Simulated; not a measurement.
# TlS4BiIn2, LDA: a self-consistent calculation at fixed positions

Program: an electronic-structure code (development build), plane waves with its own PAW datasets. The cell is a crystal's, with a point defect. It was generated, and needn't be a real material.

## Input

Lengths are in Å, energies in eV and positions fractional. Keys for the starting density, mixing and convergence are left out.

```yaml
crystal:
  lattice:
    - [3.757429, -7.8e-05, -0.006886]
    - [-1.878782, 3.259613, 0.002326]
    - [-0.026947, -0.005046, 14.749326]
  atoms:
    - { symbol: Tl, position: [0.337264, 0.584856, 0.480318] }
    - { symbol: S, position: [0.09269, 0.02549, 0.335631] }
    - { symbol: S, position: [0.857584, 0.981179, 0.630532] }
    - { symbol: S, position: [0.336657, 0.651461, 0.150165] }
    - { symbol: S, position: [0.350261, 0.678423, 0.802521] }
    - { symbol: Bi, position: [0.986562, 0.014215, 0.990541] }
    - { symbol: In, position: [0.68389, 0.283687, 0.248678] }
    - { symbol: In, position: [0.648637, 0.338672, 0.744704] }
kpoints:
  mp_grid: { grid: [6, 6, 2], shift: [0.0, 0.0, 0.0] }
magnetization:
  spin_polarized: false
scf:
  occupations: { method: gaussian, width: 0.0294 }
  lower_state_search: "off"
hamiltonian:
  pseudopotentials: { kind: paw }
  xc: lda
total_charge: -2
basis:
  ecutwfc: 420
```

## Result

- Free energy: -37606.6104 eV per cell, -4700.8263 eV per atom (its zero depends on the PAW datasets)
- Energy extrapolated to zero smearing: -37606.6092 eV per cell
- Valence electrons: 80
- k-points at the start of the run: 40
- Spin: not polarised

Electrons near each atom are the smooth valence density's integral over a sphere (radii in Å: Tl 1.40, S 1.32, Bi 1.40, In 1.40). The spheres may overlap, only waves up to 11 Å⁻¹ are summed, and the values aren't ionic charges.

| Atom | Electrons |
|---|---|
| Tl 1 | 11.37 |
| S 2 | 5.56 |
| S 3 | 5.41 |
| S 4 | 5.41 |
| S 5 | 5.71 |
| Bi 6 | 12.84 |
| In 7 | 11.81 |
| In 8 | 11.97 |

Long-wave Fourier components of the smooth valence density, as its integral over the cell times exp(-iG·r), in electrons:

| h k l | d, Å | Re | Im |
|---|---|---|---|
| 0 0 1 | 14.749 | 0.05 | -0.65 |
| 0 0 2 | 7.375 | -7.46 | 0.94 |
| 0 0 3 | 4.916 | 2.79 | -2.61 |
| 0 0 4 | 3.687 | 26.8 | 4.06 |
| 0 1 0 | 3.260 | -0.97 | -6.56 |
| 1 -1 0 | 3.256 | 1.33 | 3.12 |
| 1 0 0 | 3.255 | -2.35 | 3.78 |
| 0 1 -1 | 3.183 | 11.6 | -0.62 |
| 0 1 1 | 3.182 | 8.08 | -3.46 |
| 1 0 -1 | 3.181 | 11.1 | 5.55 |
| 1 -1 -1 | 3.181 | 3.55 | -6.84 |
| 1 -1 1 | 3.177 | 4.89 | -1.21 |
| 1 0 1 | 3.176 | 5.50 | 2.09 |
| 0 1 -2 | 2.982 | 7.56 | 13.8 |

This state isn't known to be the ground state.
